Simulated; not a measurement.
# B2Fe2O6, a composed functional: a self-consistent calculation at fixed positions

Program: an electronic-structure code (development build), plane waves with its own PAW datasets. The cell is strained, with displaced atoms. It was generated, and needn't be a real material.

## Input

Lengths are in Å, energies in eV and positions fractional. Keys for the starting density, mixing and convergence are left out.

```yaml
crystal:
  lattice:
    - [2.199748, 4.03681, -0.054954]
    - [-2.33262, 4.113523, 0.008416]
    - [-0.021887, -2.744837, 5.014858]
  atoms:
    - { symbol: B, position: [0.243831, 0.252214, 0.745779] }
    - { symbol: B, position: [0.739039, 0.765634, 0.253001] }
    - { symbol: Fe, position: [0.008366, 0.98821, 0.001968] }
    - { symbol: Fe, position: [0.491257, 0.500227, 0.507516] }
    - { symbol: O, position: [0.557895, 0.954478, 0.755053] }
    - { symbol: O, position: [0.248561, 0.56058, 0.761723] }
    - { symbol: O, position: [0.97396, 0.234352, 0.743168] }
    - { symbol: O, position: [0.431666, 0.0532, 0.244113] }
    - { symbol: O, position: [0.732839, 0.451796, 0.253737] }
    - { symbol: O, position: [0.041089, 0.743856, 0.239904] }
kpoints:
  mp_grid: { grid: [3, 3, 2], shift: [0, 0, 0] }
magnetization:
  spin_polarized: false
scf:
  occupations: { method: cold, width: 0.2586 }
hamiltonian:
  pseudopotentials: { kind: paw }
  xc:
    exchange: pbe
    correlation: pbe
    exx: { coeff: 0.144, omega: 0.329 }
basis:
  ecutwfc: 420
```

## Result

The hybrid ran on the mesh above. Its free energy and density were then corrected to a 5×5×4 mesh, by adding the change that a PBE run showed between the two meshes.

- Free energy: -12674.4485 eV per cell, -1267.4448 eV per atom (its zero depends on the PAW datasets)
- Valence electrons: 74
- k-points at the start of the run: 10
- Spin: not polarised

Electrons near each atom are the smooth valence density's integral over a sphere (radii in Å: B 1.15, Fe 1.40, O 0.95). The spheres may overlap, only waves up to 11 Å⁻¹ are summed, and the values aren't ionic charges.

| Atom | Electrons |
|---|---|
| B 1 | 5.49 |
| B 2 | 5.00 |
| Fe 3 | 15.93 |
| Fe 4 | 15.66 |
| O 5 | 5.84 |
| O 6 | 5.80 |
| O 7 | 5.94 |
| O 8 | 5.89 |
| O 9 | 5.72 |
| O 10 | 5.86 |

Long-wave Fourier components of the smooth valence density, as its integral over the cell times exp(-iG·r), in electrons:

| h k l | d, Å | Re | Im |
|---|---|---|---|
| 0 0 1 | 4.998 | 0.68 | 0.48 |
| 1 1 -1 | 3.943 | 0.12 | 0.16 |
| 0 1 0 | 3.897 | 0.52 | 1.09 |
| 1 0 0 | 3.751 | 0.03 | -2.14 |
| 1 1 0 | 3.561 | 17.8 | 0.93 |
| 0 1 -1 | 3.513 | 17.9 | 1.55 |
| 1 0 -1 | 3.505 | 17.3 | -0.56 |
| 1 1 -2 | 2.775 | 26.9 | 1.99 |
| 0 1 1 | 2.766 | 26.5 | 1.38 |
| 1 0 1 | 2.665 | 25.9 | -0.53 |
| 0 0 2 | 2.499 | -4.91 | -1.35 |
| 1 0 -2 | 2.413 | 0.04 | -0.40 |
| 1 1 1 | 2.401 | -0.38 | 0.79 |
| 0 1 -2 | 2.382 | -0.25 | 0.73 |

This state isn't known to be the ground state.
